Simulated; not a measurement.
# BaSc, LDA with spin-orbit coupling: a self-consistent calculation at fixed positions

Program: an electronic-structure code (development build), plane waves with its own PAW datasets. The cell is a known structure type with other elements put in, at an estimated volume. It was generated, and needn't be a real material.

## Input

Lengths are in Å, energies in eV and positions fractional. Keys for the starting density, mixing and convergence are left out.

```yaml
crystal:
  lattice:
    - [0.0, 3.307837, 3.307837]
    - [3.307837, 0.0, 3.307837]
    - [3.307837, 3.307837, 0.0]
  atoms:
    - { symbol: Ba, position: [0.0, 0.0, 0.0] }
    - { symbol: Sc, position: [0.5, 0.5, 0.5] }
kpoints:
  mp_grid: { grid: [5, 5, 5], shift: [0.0, 0.0, 0.0] }
magnetization:
  noncollinear: true
  spin_orbit: true
scf:
  occupations: { method: gaussian, width: 0.1197 }
hamiltonian:
  pseudopotentials: { kind: paw_fr }
  xc: lda
basis:
  ecutwfc: 420
```

## Result

- Free energy: -7871.4085 eV per cell, -3935.7042 eV per atom (its zero depends on the PAW datasets)
- Energy extrapolated to zero smearing: -7871.3913 eV per cell
- Valence electrons: 21
- k-points at the start of the run: 10
- Spin: spinor wavefunctions, with every site's spin moment under 0.01 μB

Electrons near each atom are the smooth valence density's integral over a sphere (radii in Å: Ba 1.40, Sc 1.40). The spheres may overlap, only waves up to 11 Å⁻¹ are summed, and the values aren't ionic charges.

| Atom | Electrons |
|---|---|
| Ba 1 | 7.47 |
| Sc 2 | 9.47 |

Long-wave Fourier components of the smooth valence density, as its integral over the cell times exp(-iG·r), in electrons:

| h k l | d, Å | Re | Im |
|---|---|---|---|
| 0 1 0 | 3.820 | -2.56 | 0.00 |
| 1 0 0 | 3.820 | -2.56 | 0.00 |
| 0 0 1 | 3.820 | -2.56 | 0.00 |
| 1 1 1 | 3.820 | -2.56 | 0.00 |
| 0 1 1 | 3.308 | 10.7 | 0.00 |
| 1 0 1 | 3.308 | 10.7 | 0.00 |
| 1 1 0 | 3.308 | 10.7 | 0.00 |
| 1 -1 0 | 2.339 | 6.90 | 0.00 |
| 0 1 -1 | 2.339 | 6.90 | 0.00 |
| 1 0 -1 | 2.339 | 6.90 | 0.00 |
| 1 1 2 | 2.339 | 6.90 | 0.00 |
| 1 2 1 | 2.339 | 6.90 | 0.00 |
| 2 1 1 | 2.339 | 6.90 | 0.00 |
| 0 2 1 | 1.995 | -3.16 | 0.00 |

This state isn't known to be the ground state.
